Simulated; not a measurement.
# Pb2I2F2, PBE: a self-consistent calculation at fixed positions

Program: an electronic-structure code (development build), plane waves with its own PAW datasets. The cell is strained, with displaced atoms. It was generated, and needn't be a real material.

## Input

Lengths are in Å, energies in eV and positions fractional. Keys for the starting density, mixing and convergence are left out.

```yaml
crystal:
  lattice:
    - [4.284539, -0.038287, 0.082207]
    - [-0.038287, 4.327576, 0.015132]
    - [0.170724, 0.031425, 8.96152]
  atoms:
    - { symbol: Pb, position: [0.270748, 0.201764, 0.173] }
    - { symbol: Pb, position: [0.759824, 0.775637, 0.82486] }
    - { symbol: I, position: [0.226828, 0.241122, 0.681739] }
    - { symbol: I, position: [0.752074, 0.702515, 0.364235] }
    - { symbol: F, position: [0.768021, 0.255971, 0.975832] }
    - { symbol: F, position: [0.242723, 0.738774, 0.98436] }
kpoints:
  mp_grid: { grid: [4, 4, 2], shift: [0.5, 0.5, 0.5] }
magnetization:
  spin_polarized: false
scf:
  occupations: { method: methfessel_paxton, width: 0.1958 }
  lower_state_search: "off"
hamiltonian:
  pseudopotentials: { kind: paw }
  xc: pbe
basis:
  ecutwfc: 420
```

## Result

- Free energy: -40458.3510 eV per cell, -6743.0585 eV per atom (its zero depends on the PAW datasets)
- Energy extrapolated to zero smearing: -40458.3510 eV per cell
- Valence electrons: 76
- k-points at the start of the run: 16
- Spin: not polarised

Electrons near each atom are the smooth valence density's integral over a sphere (radii in Å: Pb 1.40, I 1.40, F 0.96). The spheres may overlap, only waves up to 11 Å⁻¹ are summed, and the values aren't ionic charges.

| Atom | Electrons |
|---|---|
| Pb 1 | 11.67 |
| Pb 2 | 11.77 |
| I 3 | 15.13 |
| I 4 | 15.05 |
| F 5 | 6.64 |
| F 6 | 6.64 |

Long-wave Fourier components of the smooth valence density, as its integral over the cell times exp(-iG·r), in electrons:

| h k l | d, Å | Re | Im |
|---|---|---|---|
| 0 0 1 | 8.956 | 8.20 | 4.35 |
| 0 0 2 | 4.478 | -9.79 | 6.12 |
| 0 1 0 | 4.327 | 0.73 | -0.24 |
| 1 0 0 | 4.282 | 2.39 | 0.17 |
| 1 0 1 | 3.922 | 3.50 | 0.06 |
| 0 1 1 | 3.908 | 7.77 | -0.35 |
| 0 1 -1 | 3.885 | -1.09 | -4.66 |
| 1 0 -1 | 3.807 | -3.83 | -6.23 |
| 1 0 2 | 3.156 | -31.4 | 5.38 |
| 0 1 2 | 3.123 | -32.0 | 0.73 |
| 0 1 -2 | 3.100 | 26.7 | 9.73 |
| 1 -1 0 | 3.071 | 23.4 | -4.11 |
| 1 0 -2 | 3.037 | 30.6 | 4.42 |
| 1 1 0 | 3.017 | -23.4 | -4.73 |

This state isn't known to be the ground state.
